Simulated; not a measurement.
# O6B2Cl6P2, r2SCAN: a self-consistent calculation at fixed positions

Program: an electronic-structure code (development build), plane waves with its own PAW datasets. The cell is a known structure type with other elements put in, at an estimated volume, with no exact symmetry. It was generated, and needn't be a real material.

## Input

Lengths are in Å, energies in eV and positions fractional. Keys for the starting density, mixing and convergence are left out.

```yaml
crystal:
  lattice:
    - [2.43911275, 4.19762838, 0.17494523]
    - [-2.6652983, 4.32821637, 0.14791102]
    - [0.06636115, 0.45756711, 12.37786026]
  atoms:
    - { symbol: O, position: [0.539563, 0.489043, 0.24767] }
    - { symbol: O, position: [0.492288, 0.036996, 0.747308] }
    - { symbol: O, position: [0.954485, 0.525927, 0.2502] }
    - { symbol: O, position: [0.502221, 0.479228, 0.747492] }
    - { symbol: O, position: [0.534964, 0.933121, 0.252611] }
    - { symbol: O, position: [0.044932, 0.486697, 0.748571] }
    - { symbol: B, position: [0.332833, 0.338142, 0.753767] }
    - { symbol: B, position: [0.67777, 0.652813, 0.258498] }
    - { symbol: Cl, position: [0.316909, 0.341948, 0.092379] }
    - { symbol: Cl, position: [0.674455, 0.669, 0.602562] }
    - { symbol: Cl, position: [0.337226, 0.306446, 0.398191] }
    - { symbol: Cl, position: [0.65684, 0.666443, 0.909595] }
    - { symbol: Cl, position: [0.003118, 0.994704, 0.254843] }
    - { symbol: Cl, position: [0.991729, 0.011134, 0.747018] }
    - { symbol: P, position: [0.996113, 0.027557, 0.002906] }
    - { symbol: P, position: [0.985257, 0.03383, 0.497316] }
kpoints:
  mp_grid: { grid: [4, 4, 2], shift: [0.0, 0.5, 0.0] }
magnetization:
  spin_polarized: false
scf:
  occupations: { method: fermi_dirac, width: 0.1122 }
  lower_state_search: "off"
hamiltonian:
  pseudopotentials: { kind: paw }
  xc: r2scan
basis:
  ecutwfc: 500
```

## Result

- Free energy: -11722.5851 eV per cell, -732.6616 eV per atom (its zero depends on the PAW datasets)
- Energy extrapolated to zero smearing: -11722.3565 eV per cell
- Valence electrons: 94
- k-points at the start of the run: 16
- Spin: not polarised

Electrons near each atom are the smooth valence density's integral over a sphere (radii in Å: O 0.95, B 1.15, Cl 1.28, P 1.39). The spheres may overlap, only waves up to 11 Å⁻¹ are summed, and the values aren't ionic charges.

| Atom | Electrons |
|---|---|
| O 1 | 5.71 |
| O 2 | 5.67 |
| O 3 | 5.88 |
| O 4 | 5.71 |
| O 5 | 5.78 |
| O 6 | 5.82 |
| B 7 | 6.33 |
| B 8 | 7.18 |
| Cl 9 | 5.94 |
| Cl 10 | 5.93 |
| Cl 11 | 5.94 |
| Cl 12 | 5.94 |
| Cl 13 | 5.87 |
| Cl 14 | 5.86 |
| P 15 | 3.41 |
| P 16 | 3.45 |

Long-wave Fourier components of the smooth valence density, as its integral over the cell times exp(-iG·r), in electrons:

| h k l | d, Å | Re | Im |
|---|---|---|---|
| 0 0 1 | 12.351 | -0.14 | -0.21 |
| 0 0 2 | 6.175 | -34.5 | -0.05 |
| 0 1 0 | 4.478 | -7.25 | -1.16 |
| 1 0 0 | 4.274 | -6.80 | 2.54 |
| 1 1 0 | 4.250 | -7.76 | -1.23 |
| 0 1 1 | 4.247 | -2.80 | 0.38 |
| 0 1 -1 | 4.173 | 0.05 | 0.43 |
| 0 0 3 | 4.117 | 3.33 | -0.24 |
| 1 1 1 | 4.115 | 1.60 | 0.43 |
| 1 0 1 | 4.102 | -1.54 | -1.25 |
| 1 0 -1 | 3.979 | 0.94 | -0.08 |
| 1 1 -1 | 3.929 | -0.42 | -0.60 |
| 0 1 2 | 3.674 | 5.38 | 0.20 |
| 1 1 2 | 3.631 | 4.09 | -0.80 |

This state isn't known to be the ground state.
